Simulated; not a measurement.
# WI2, PBE with spin-orbit coupling: a self-consistent calculation at fixed positions

Program: an electronic-structure code (development build), plane waves with its own PAW datasets. The cell is a known structure type with other elements put in, at an estimated volume. It was generated, and needn't be a real material.

## Input

Lengths are in Å, energies in eV and positions fractional. Keys for the starting density, mixing and convergence are left out.

```yaml
crystal:
  lattice:
    - [2.04319509, 3.53891338, 0.0]
    - [-2.04319509, 3.53891338, 0.0]
    - [0.0, 0.0, 6.71830377]
  atoms:
    - { symbol: W, position: [0.0, 0.0, 0.0], spin: 1, spin_axis: [0.5, 0.86603, 0.0] }
    - { symbol: I, position: [0.33333, 0.33334, 0.25] }
    - { symbol: I, position: [0.66667, 0.66666, 0.75] }
kpoints:
  mp_grid: { grid: [5, 5, 3], shift: [0.0, 0.0, 0.0] }
magnetization:
  noncollinear: true
  spin_orbit: true
scf:
  occupations: { method: fermi_dirac }
hamiltonian:
  pseudopotentials: { kind: paw_fr }
  xc: pbe
basis:
  ecutwfc: 420
```

## Result

- Free energy: -25439.2464 eV per cell, -8479.7488 eV per atom (its zero depends on the PAW datasets)
- Energy extrapolated to zero smearing: -25439.2225 eV per cell
- Valence electrons: 48
- k-points at the start of the run: 38
- Spin: spinor wavefunctions
- Total spin moment of the cell: about (0.9, 1.6, 0.0) μB

Electrons near each atom are the smooth valence density's integral over a sphere (radii in Å: W 1.40, I 1.40). The spheres may overlap, only waves up to 11 Å⁻¹ are summed, and the values aren't ionic charges. The spin moments are the program's own, under a smooth weight round each atom that overlaps its neighbours', so an atom can show some of a neighbour's spin and they needn't add up to the total.

| Atom | Electrons | Spin moment (x, y, z), μB |
|---|---|---|
| W 1 | 12.16 | 0.58, 1.00, 0.00 |
| I 2 | 15.11 | 0.01, 0.01, 0.00 |
| I 3 | 15.11 | 0.01, 0.01, 0.00 |

Long-wave Fourier components of the smooth valence density, as its integral over the cell times exp(-iG·r), in electrons:

| h k l | d, Å | Re | Im |
|---|---|---|---|
| 0 0 1 | 6.718 | 12.1 | 0.00 |
| 0 1 0 | 3.539 | -2.79 | 0.00 |
| 1 0 0 | 3.539 | -2.79 | 0.00 |
| 1 1 0 | 3.539 | -2.79 | 0.00 |
| 0 0 2 | 3.359 | -13.8 | 0.00 |
| 0 1 1 | 3.131 | -10.4 | 0.00 |
| 0 1 -1 | 3.131 | 25.7 | 0.00 |
| 1 0 1 | 3.131 | -10.4 | 0.00 |
| 1 0 -1 | 3.131 | 25.7 | 0.00 |
| 1 1 1 | 3.131 | 25.7 | 0.00 |
| 1 1 -1 | 3.131 | -10.4 | 0.00 |
| 0 1 2 | 2.436 | 13.8 | 0.00 |
| 0 1 -2 | 2.436 | 13.7 | 0.00 |
| 1 0 2 | 2.436 | 13.8 | 0.00 |

This state isn't known to be the ground state.
